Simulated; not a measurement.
# MgO, PBE: a self-consistent calculation at fixed positions

Program: an electronic-structure code (development build), plane waves with its own PAW datasets. The cell matches entry 9006475 of the Crystallography Open Database, at 1.010 times its volume per atom.

## Input

Lengths are in Å, energies in eV and positions fractional. Keys for the starting density, mixing and convergence are left out.

```yaml
crystal:
  lattice:
    - [0.0, 2.19442563, 2.19442563]
    - [2.19442563, 0.0, 2.19442563]
    - [2.19442563, 2.19442563, 0.0]
  atoms:
    - { symbol: Mg, position: [0.0, 0.0, 0.0] }
    - { symbol: O, position: [0.5, 0.5, 0.5] }
kpoints:
  mp_grid: { grid: [7, 7, 7], shift: [0.0, 0.0, 0.0] }
magnetization:
  spin_polarized: false
scf:
  occupations: { method: fermi_dirac, width: 0.0134 }
hamiltonian:
  pseudopotentials: { kind: paw }
  xc: pbe
basis:
  ecutwfc: 420
```

## Result

- Free energy: -2494.0652 eV per cell, -1247.0326 eV per atom (its zero depends on the PAW datasets)
- Energy extrapolated to zero smearing: -2494.0652 eV per cell
- Valence electrons: 16
- k-points at the start of the run: 20
- Spin: not polarised

Electrons near each atom are the smooth valence density's integral over a sphere (radii in Å: Mg 1.40, O 0.95). The spheres may overlap, only waves up to 11 Å⁻¹ are summed, and the values aren't ionic charges.

| Atom | Electrons |
|---|---|
| Mg 1 | 9.39 |
| O 2 | 5.71 |

Long-wave Fourier components of the smooth valence density, as its integral over the cell times exp(-iG·r), in electrons:

| h k l | d, Å | Re | Im |
|---|---|---|---|
| 0 0 1 | 2.534 | 2.57 | 0.00 |
| 0 1 0 | 2.534 | 2.57 | 0.00 |
| 1 0 0 | 2.534 | 2.57 | 0.00 |
| 1 1 1 | 2.534 | 2.57 | 0.00 |
| 0 1 1 | 2.194 | 9.53 | 0.00 |
| 1 0 1 | 2.194 | 9.53 | 0.00 |
| 1 1 0 | 2.194 | 9.53 | 0.00 |
| 0 1 -1 | 1.552 | 6.63 | 0.00 |
| 1 0 -1 | 1.552 | 6.63 | 0.00 |
| 1 1 2 | 1.552 | 6.63 | 0.00 |
| 1 2 1 | 1.552 | 6.63 | 0.00 |
| 1 -1 0 | 1.552 | 6.63 | 0.00 |
| 2 1 1 | 1.552 | 6.63 | 0.00 |
| 0 1 2 | 1.323 | 2.69 | 0.00 |

This state isn't known to be the ground state.
